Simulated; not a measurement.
# Si2Rb2Nd, a composed functional: a self-consistent calculation at fixed positions

Program: an electronic-structure code (development build), plane waves with its own PAW datasets. The cell is a known structure type with other elements put in, at an estimated volume. It was generated, and needn't be a real material.

## Input

Lengths are in Å, energies in eV and positions fractional. Keys for the starting density, mixing and convergence are left out.

```yaml
crystal:
  lattice:
    - [0.0, 4.808995, 0.0]
    - [4.808995, 0.0, 0.0]
    - [2.404498, 2.404498, -6.436822]
  atoms:
    - { symbol: Si, position: [0.378, 0.378, 0.244] }
    - { symbol: Si, position: [0.622, 0.622, 0.756] }
    - { symbol: Rb, position: [0.75, 0.25, 0.5] }
    - { symbol: Rb, position: [0.25, 0.75, 0.5] }
    - { symbol: Nd, position: [0.0, 0.0, 0.0] }
kpoints:
  mp_grid: { grid: [4, 4, 3], shift: [0.0, 0.0, 0.0] }
magnetization:
  spin_polarized: false
scf:
  occupations: { method: tetrahedron }
  lower_state_search: "off"
hamiltonian:
  pseudopotentials: { kind: paw }
  xc: { exchange: slater, correlation: none }
basis:
  ecutwfc: 420
```

## Result

- Free energy: -14294.1026 eV per cell, -2858.8205 eV per atom (its zero depends on the PAW datasets)
- Valence electrons: 40
- k-points at the start of the run: 17
- Spin: not polarised

Electrons near each atom are the smooth valence density's integral over a sphere (radii in Å: Si 1.40, Rb 1.40, Nd 1.40). The spheres may overlap, only waves up to 11 Å⁻¹ are summed, and the values aren't ionic charges.

| Atom | Electrons |
|---|---|
| Si 1 | 2.99 |
| Si 2 | 2.99 |
| Rb 3 | 7.63 |
| Rb 4 | 7.63 |
| Nd 5 | 11.33 |

Long-wave Fourier components of the smooth valence density, as its integral over the cell times exp(-iG·r), in electrons:

| h k l | d, Å | Re | Im |
|---|---|---|---|
| 0 0 1 | 6.437 | -2.94 | 0.00 |
| 0 1 0 | 4.505 | 6.03 | 0.00 |
| 0 1 1 | 4.505 | 6.03 | 0.00 |
| 1 0 0 | 4.505 | 6.03 | 0.00 |
| 1 0 1 | 4.505 | 6.03 | 0.00 |
| 1 1 1 | 3.401 | 0.67 | 0.00 |
| 1 -1 0 | 3.401 | 0.67 | 0.00 |
| 0 0 2 | 3.218 | 13.5 | 0.00 |
| 0 1 2 | 3.202 | 8.83 | 0.00 |
| 0 1 -1 | 3.202 | 8.83 | 0.00 |
| 1 0 2 | 3.202 | 8.83 | 0.00 |
| 1 0 -1 | 3.202 | 8.83 | 0.00 |
| 1 1 0 | 3.007 | 14.7 | 0.00 |
| 1 1 2 | 3.007 | 14.7 | 0.00 |

This state isn't known to be the ground state.
